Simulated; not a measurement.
# Mn2C2Rh, r2SCAN: a self-consistent calculation at fixed positions

Program: an electronic-structure code (development build), plane waves with its own PAW datasets. The cell is a known structure type with other elements put in, at an estimated volume. It was generated, and needn't be a real material.

## Input

Lengths are in Å, energies in eV and positions fractional. Keys for the starting density, mixing and convergence are left out.

```yaml
crystal:
  lattice:
    - [3.561147, 0.0, 0.0]
    - [-1.780573, 3.084045, 0.0]
    - [0.0, 0.0, 5.70965]
  atoms:
    - { symbol: Mn, position: [0.3333, 0.6667, 0.36944] }
    - { symbol: Mn, position: [0.6667, 0.3333, 0.63056] }
    - { symbol: C, position: [0.3333, 0.6667, 0.76793] }
    - { symbol: C, position: [0.6667, 0.3333, 0.23207] }
    - { symbol: Rh, position: [0.0, 0.0, 0.0] }
kpoints:
  mp_grid: { grid: [6, 6, 3], shift: [0.0, 0.0, 0.0] }
magnetization:
  spin_polarized: false
scf:
  occupations: { method: fermi_dirac }
  lower_state_search: "off"
hamiltonian:
  pseudopotentials: { kind: paw }
  xc: r2scan
basis:
  ecutwfc: 500
```

## Result

- Free energy: -14721.1798 eV per cell, -2944.2360 eV per atom (its zero depends on the PAW datasets)
- Energy extrapolated to zero smearing: -14721.0743 eV per cell
- Valence electrons: 55
- k-points at the start of the run: 34
- Spin: not polarised

Electrons near each atom are the smooth valence density's integral over a sphere (radii in Å: Mn 1.40, C 1.06, Rh 1.40). The spheres may overlap, only waves up to 11 Å⁻¹ are summed, and the values aren't ionic charges.

| Atom | Electrons |
|---|---|
| Mn 1 | 14.61 |
| Mn 2 | 14.61 |
| C 3 | 3.51 |
| C 4 | 3.51 |
| Rh 5 | 15.99 |

Long-wave Fourier components of the smooth valence density, as its integral over the cell times exp(-iG·r), in electrons:

| h k l | d, Å | Re | Im |
|---|---|---|---|
| 0 0 1 | 5.710 | -2.67 | 0.00 |
| 0 1 0 | 3.084 | -2.00 | 0.00 |
| 1 0 0 | 3.084 | -2.00 | 0.00 |
| 1 -1 0 | 3.084 | -2.01 | 0.00 |
| 0 0 2 | 2.855 | 4.73 | 0.00 |
| 0 1 1 | 2.713 | 25.0 | 0.00 |
| 0 1 -1 | 2.713 | 7.40 | 0.00 |
| 1 0 1 | 2.713 | 7.40 | 0.00 |
| 1 0 -1 | 2.713 | 25.0 | 0.00 |
| 1 -1 1 | 2.713 | 25.0 | 0.00 |
| 1 -1 -1 | 2.713 | 7.41 | 0.00 |
| 0 1 2 | 2.095 | -5.06 | 0.00 |
| 0 1 -2 | 2.095 | 22.8 | 0.00 |
| 1 0 2 | 2.095 | 22.8 | 0.00 |

This state isn't known to be the ground state.
